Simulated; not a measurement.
# Ag2O2, r2SCAN: a self-consistent calculation at fixed positions

Program: an electronic-structure code (development build), plane waves with its own PAW datasets. The cell is a known structure type with other elements put in, at an estimated volume. It was generated, and needn't be a real material.

## Input

Lengths are in Å, energies in eV and positions fractional. Keys for the starting density, mixing and convergence are left out.

```yaml
crystal:
  lattice:
    - [1.722262, 2.983044, 0.0]
    - [-1.722262, 2.983044, 0.0]
    - [0.0, 0.0, 5.562586]
  atoms:
    - { symbol: Ag, position: [0.3333, 0.3334, 0.0] }
    - { symbol: Ag, position: [0.6666, 0.6667, 0.5] }
    - { symbol: O, position: [0.3333, 0.3334, 0.375] }
    - { symbol: O, position: [0.6666, 0.6667, 0.875] }
kpoints:
  mp_grid: { grid: [6, 6, 3], shift: [0.0, 0.0, 0.0] }
magnetization:
  spin_polarized: false
scf:
  occupations: { method: gaussian, width: 0.0288 }
  lower_state_search: "off"
hamiltonian:
  pseudopotentials: { kind: paw }
  xc: r2scan
basis:
  ecutwfc: 500
```

## Result

- Free energy: -16338.8245 eV per cell, -4084.7061 eV per atom (its zero depends on the PAW datasets)
- Energy extrapolated to zero smearing: -16338.8230 eV per cell
- Valence electrons: 50
- k-points at the start of the run: 26
- Spin: not polarised

Electrons near each atom are the smooth valence density's integral over a sphere (radii in Å: Ag 1.40, O 0.95). The spheres may overlap, only waves up to 11 Å⁻¹ are summed, and the values aren't ionic charges.

| Atom | Electrons |
|---|---|
| Ag 1 | 18.23 |
| Ag 2 | 18.23 |
| O 3 | 5.62 |
| O 4 | 5.62 |

Long-wave Fourier components of the smooth valence density, as its integral over the cell times exp(-iG·r), in electrons:

| h k l | d, Å | Re | Im |
|---|---|---|---|
| 0 1 0 | 2.983 | -17.0 | 0.01 |
| 1 0 0 | 2.983 | -17.0 | -0.01 |
| 1 1 0 | 2.983 | -17.0 | 0.00 |
| 0 0 2 | 2.781 | 23.8 | 8.44 |
| 0 1 1 | 2.629 | -4.94 | -14.7 |
| 0 1 -1 | 2.629 | 4.93 | -14.7 |
| 1 0 1 | 2.629 | -4.93 | -14.7 |
| 1 0 -1 | 2.629 | 4.94 | -14.7 |
| 1 1 1 | 2.629 | 4.94 | 14.7 |
| 1 1 -1 | 2.629 | -4.94 | 14.7 |
| 0 1 2 | 2.034 | -8.63 | -3.03 |
| 0 1 -2 | 2.034 | -8.62 | 3.03 |
| 1 0 2 | 2.034 | -8.62 | -3.03 |
| 1 0 -2 | 2.034 | -8.63 | 3.03 |

This state isn't known to be the ground state.
